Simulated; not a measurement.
# Si2SnO10Ca2, PBEsol: a self-consistent calculation at fixed positions

Program: an electronic-structure code (development build), plane waves with its own PAW datasets. The cell is a crystal's, with a point defect. It was generated, and needn't be a real material.

## Input

Lengths are in Å, energies in eV and positions fractional. Keys for the starting density, mixing and convergence are left out.

```yaml
crystal:
  lattice:
    - [-7.066477, -0.005604, -0.003333]
    - [-1.310672, -4.455681, 3.01985]
    - [-1.303691, 4.471496, 3.04589]
  atoms:
    - { symbol: Si, position: [0.234142, 0.807881, 0.178757] }
    - { symbol: Si, position: [0.747606, 0.193883, 0.809942] }
    - { symbol: Sn, position: [0.48624, 0.502689, 0.506482] }
    - { symbol: O, position: [0.243547, 0.422007, 0.59761] }
    - { symbol: O, position: [0.749693, 0.576714, 0.424672] }
    - { symbol: O, position: [0.091622, 0.093936, 0.239947] }
    - { symbol: O, position: [0.404891, 0.771641, 0.89015] }
    - { symbol: O, position: [0.908926, 0.894609, 0.763282] }
    - { symbol: O, position: [0.589261, 0.239704, 0.123241] }
    - { symbol: O, position: [0.61781, 0.159947, 0.616836] }
    - { symbol: O, position: [0.868719, 0.403644, 0.827745] }
    - { symbol: O, position: [0.368836, 0.835096, 0.397191] }
    - { symbol: O, position: [0.120541, 0.583775, 0.174299] }
    - { symbol: Ca, position: [0.74563, 0.833802, 0.188676] }
    - { symbol: Ca, position: [0.260079, 0.159063, 0.824528] }
kpoints:
  mp_grid: { grid: [3, 4, 4], shift: [0.5, 0.5, 0.0] }
magnetization:
  spin_polarized: false
scf:
  occupations: { method: fermi_dirac }
  lower_state_search: "off"
hamiltonian:
  pseudopotentials: { kind: paw }
  xc: pbesol
total_charge: 2
basis:
  ecutwfc: 420
```

## Result

- Free energy: -16399.4548 eV per cell, -1093.2970 eV per atom (its zero depends on the PAW datasets)
- Energy extrapolated to zero smearing: -16399.1051 eV per cell
- Valence electrons: 100
- k-points at the start of the run: 24
- Spin: not polarised

Electrons near each atom are the smooth valence density's integral over a sphere (radii in Å: Si 1.40, Sn 1.40, O 0.95, Ca 1.40). The spheres may overlap, only waves up to 11 Å⁻¹ are summed, and the values aren't ionic charges.

| Atom | Electrons |
|---|---|
| Si 1 | 6.96 |
| Si 2 | 6.94 |
| Sn 3 | 12.87 |
| O 4 | 5.45 |
| O 5 | 5.36 |
| O 6 | 5.58 |
| O 7 | 5.69 |
| O 8 | 5.44 |
| O 9 | 5.64 |
| O 10 | 5.80 |
| O 11 | 5.58 |
| O 12 | 5.69 |
| O 13 | 5.56 |
| Ca 14 | 8.47 |
| Ca 15 | 8.53 |

Long-wave Fourier components of the smooth valence density, as its integral over the cell times exp(-iG·r), in electrons:

| h k l | d, Å | Re | Im |
|---|---|---|---|
| 1 0 0 | 6.491 | -12.2 | -1.29 |
| 0 0 1 | 5.032 | -6.53 | 0.88 |
| 0 1 0 | 5.004 | -4.51 | 0.26 |
| 1 0 1 | 4.806 | 15.4 | -0.94 |
| 1 1 0 | 4.797 | 5.30 | 0.76 |
| 0 1 -1 | 4.463 | 0.24 | -0.36 |
| 1 1 -1 | 3.684 | -7.42 | -0.64 |
| 1 -1 1 | 3.671 | -10.6 | -1.64 |
| 1 0 -1 | 3.467 | 9.65 | 1.20 |
| 1 -1 0 | 3.453 | 5.67 | -0.44 |
| 1 1 1 | 3.292 | -7.83 | -0.67 |
| 2 1 0 | 3.254 | -19.3 | -1.29 |
| 2 0 1 | 3.252 | -20.9 | -1.19 |
| 2 0 0 | 3.245 | -7.50 | 1.30 |

This state isn't known to be the ground state.
